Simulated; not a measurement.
# Br4, PBE: a self-consistent calculation at fixed positions

Program: an electronic-structure code (development build), plane waves with its own PAW datasets. The cell is strained, with displaced atoms. It was generated, and needn't be a real material.

## Input

Lengths are in Å, energies in eV and positions fractional. Keys for the starting density, mixing and convergence are left out.

```yaml
crystal:
  lattice:
    - [-3.305254, -0.007909, 2.251387]
    - [-0.04769, -8.487143, -0.040214]
    - [3.267349, 0.02857, 2.194954]
  atoms:
    - { symbol: Br, position: [0.122039, 0.869961, 0.148257] }
    - { symbol: Br, position: [0.693342, 0.629462, 0.652933] }
    - { symbol: Br, position: [0.866165, 0.164431, 0.963968] }
    - { symbol: Br, position: [0.342855, 0.434298, 0.330976] }
kpoints:
  mp_grid: { grid: [5, 2, 5], shift: [0.0, 0.5, 0.0] }
magnetization:
  spin_polarized: false
scf:
  occupations: { method: gaussian, width: 0.0163 }
  lower_state_search: "off"
hamiltonian:
  pseudopotentials: { kind: paw }
  xc: pbe
basis:
  ecutwfc: 420
```

## Result

- Free energy: -11131.7934 eV per cell, -2782.9483 eV per atom (its zero depends on the PAW datasets)
- Energy extrapolated to zero smearing: -11131.7934 eV per cell
- Valence electrons: 28
- k-points at the start of the run: 25
- Spin: not polarised

Electrons near each atom are the smooth valence density's integral over a sphere (radii in Å: Br 1.40). The spheres may overlap, only waves up to 11 Å⁻¹ are summed, and the values aren't ionic charges.

| Atom | Electrons |
|---|---|
| Br 1 | 5.84 |
| Br 2 | 6.08 |
| Br 3 | 5.83 |
| Br 4 | 6.09 |

Long-wave Fourier components of the smooth valence density, as its integral over the cell times exp(-iG·r), in electrons:

| h k l | d, Å | Re | Im |
|---|---|---|---|
| 0 1 0 | 8.486 | -2.45 | 1.18 |
| 0 2 0 | 4.243 | 0.34 | -0.65 |
| 1 0 0 | 3.712 | 1.80 | 0.58 |
| 0 0 1 | 3.653 | 1.83 | -2.36 |
| 1 -1 0 | 3.403 | 4.89 | 0.38 |
| 1 1 0 | 3.399 | 5.72 | -0.15 |
| 0 1 -1 | 3.373 | 6.39 | -1.39 |
| 0 1 1 | 3.338 | 5.16 | -2.65 |
| 1 0 -1 | 3.286 | 11.8 | 1.30 |
| 1 1 -1 | 3.076 | 0.07 | 2.73 |
| 1 -1 -1 | 3.053 | -2.80 | 0.93 |
| 0 3 0 | 2.829 | -3.58 | 0.80 |
| 1 -2 0 | 2.796 | -8.85 | -2.44 |
| 1 2 0 | 2.792 | 5.36 | -2.16 |

This state isn't known to be the ground state.
